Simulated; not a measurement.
# NiO2H2, ωPBEh: a self-consistent calculation at fixed positions

Program: an electronic-structure code (development build), plane waves with its own PAW datasets. The cell is a known structure type with other elements put in, at an estimated volume. It was generated, and needn't be a real material.

## Input

Lengths are in Å, energies in eV and positions fractional. Keys for the starting density, mixing and convergence are left out.

```yaml
crystal:
  lattice:
    - [3.13924281, 0.0, 0.0]
    - [-1.56962141, 2.71866731, 0.0]
    - [0.0, 0.0, 4.58471383]
  atoms:
    - { symbol: Ni, position: [0.0, 0.0, 0.0], spin: 2.0 }
    - { symbol: O, position: [0.3333, 0.6667, 0.2246], spin: 0.0 }
    - { symbol: O, position: [0.6667, 0.3333, 0.7754], spin: 0.0 }
    - { symbol: H, position: [0.3333, 0.6667, 0.429], spin: 0.0 }
    - { symbol: H, position: [0.6667, 0.3333, 0.571], spin: 0.0 }
kpoints:
  mp_grid: { grid: [4, 4, 2], shift: [0, 0, 0] }
magnetization:
  spin_polarized: true
scf:
  occupations: { method: cold, width: 0.0256 }
hamiltonian:
  pseudopotentials: { kind: paw }
  xc: wpbeh
basis:
  ecutwfc: 420
```

## Result

The hybrid ran on the mesh above. Its free energy and density were then corrected to a 7×7×4 mesh, by adding the change that a PBE run showed between the two meshes.

- Free energy: -7006.0610 eV per cell, -1401.2122 eV per atom (its zero depends on the PAW datasets)
- Valence electrons: 32
- k-points at the start of the run: 14
- Spin: collinear
- Total spin moment of the cell: about 2.0 μB

Electrons near each atom are the smooth valence density's integral over a sphere (radii in Å: Ni 1.38, O 0.95, H 0.66). The spheres may overlap, only waves up to 11 Å⁻¹ are summed, and the values aren't ionic charges. The spin moments are the program's own, from other spheres that don't overlap.

| Atom | Electrons | Spin moment, μB |
|---|---|---|
| Ni 1 | 17.56 | 1.74 |
| O 2 | 5.93 | 0.05 |
| O 3 | 5.93 | 0.05 |
| H 4 | 1.14 | 0.00 |
| H 5 | 1.14 | 0.00 |

Long-wave Fourier components of the smooth valence density, as its integral over the cell times exp(-iG·r), in electrons:

| h k l | d, Å | Re | Im |
|---|---|---|---|
| 0 0 1 | 4.585 | 16.0 | 0.00 |
| 0 1 0 | 2.719 | 8.15 | 0.00 |
| 1 0 0 | 2.719 | 8.15 | 0.00 |
| 1 -1 0 | 2.719 | 8.14 | 0.00 |
| 0 1 1 | 2.338 | 18.2 | 0.00 |
| 0 1 -1 | 2.338 | 4.91 | 0.00 |
| 1 0 1 | 2.338 | 4.91 | 0.00 |
| 1 0 -1 | 2.338 | 18.2 | 0.00 |
| 1 -1 1 | 2.338 | 18.2 | 0.00 |
| 1 -1 -1 | 2.338 | 4.91 | 0.00 |
| 0 0 2 | 2.292 | 5.04 | 0.00 |
| 0 1 2 | 1.752 | 12.4 | 0.00 |
| 0 1 -2 | 1.752 | 10.7 | 0.00 |
| 1 0 2 | 1.752 | 10.7 | 0.00 |

This state isn't known to be the ground state.
